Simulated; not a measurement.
# Li3Hg2, r2SCAN: a self-consistent calculation at fixed positions

Program: an electronic-structure code (development build), plane waves with its own PAW datasets. The cell is a crystal's, with a point defect. It was generated, and needn't be a real material.

## Input

Lengths are in Å, energies in eV and positions fractional. Keys for the starting density, mixing and convergence are left out.

```yaml
crystal:
  lattice:
    - [2.233418, 3.882886, -0.015782]
    - [-2.297545, 3.91991, 0.005141]
    - [-0.033327, -0.009785, 7.173208]
  atoms:
    - { symbol: Li, position: [0.32723, 0.391423, 0.627827] }
    - { symbol: Li, position: [0.689195, 0.641961, 0.35058] }
    - { symbol: Li, position: [0.979547, 0.990338, 0.488411] }
    - { symbol: Hg, position: [0.296988, 0.37017, 0.238559] }
    - { symbol: Hg, position: [0.689422, 0.631277, 0.76337] }
kpoints:
  mp_grid: { grid: [5, 5, 3], shift: [0.0, 0.0, 0.0] }
magnetization:
  spin_polarized: false
scf:
  occupations: { method: fermi_dirac }
  lower_state_search: "off"
hamiltonian:
  pseudopotentials: { kind: paw }
  xc: r2scan
basis:
  ecutwfc: 500
```

## Result

- Free energy: -28270.6711 eV per cell, -5654.1342 eV per atom (its zero depends on the PAW datasets)
- Energy extrapolated to zero smearing: -28270.6159 eV per cell
- Valence electrons: 49
- k-points at the start of the run: 38
- Spin: not polarised

Electrons near each atom are the smooth valence density's integral over a sphere (radii in Å: Li 1.40, Hg 1.40). The spheres may overlap, only waves up to 11 Å⁻¹ are summed, and the values aren't ionic charges.

| Atom | Electrons |
|---|---|
| Li 1 | 2.70 |
| Li 2 | 2.71 |
| Li 3 | 2.53 |
| Hg 4 | 18.55 |
| Hg 5 | 18.53 |

Long-wave Fourier components of the smooth valence density, as its integral over the cell times exp(-iG·r), in electrons:

| h k l | d, Å | Re | Im |
|---|---|---|---|
| 0 0 1 | 7.173 | -3.11 | -0.44 |
| 0 1 0 | 3.946 | -21.4 | 0.55 |
| 1 1 0 | 3.901 | -13.2 | 0.09 |
| 1 0 0 | 3.890 | -9.50 | -0.05 |
| 0 0 2 | 3.587 | -26.7 | 0.56 |
| 0 1 1 | 3.467 | -19.7 | -0.19 |
| 0 1 -1 | 3.448 | 16.6 | 0.11 |
| 1 0 -1 | 3.433 | 21.8 | 1.35 |
| 1 1 -1 | 3.431 | -23.7 | -2.19 |
| 1 1 1 | 3.423 | 19.7 | 0.43 |
| 1 0 1 | 3.406 | -24.6 | -1.33 |
| 0 1 2 | 2.663 | 12.4 | 0.07 |
| 1 0 -2 | 2.649 | 15.3 | -0.07 |
| 0 1 -2 | 2.645 | 21.8 | -0.67 |

This state isn't known to be the ground state.
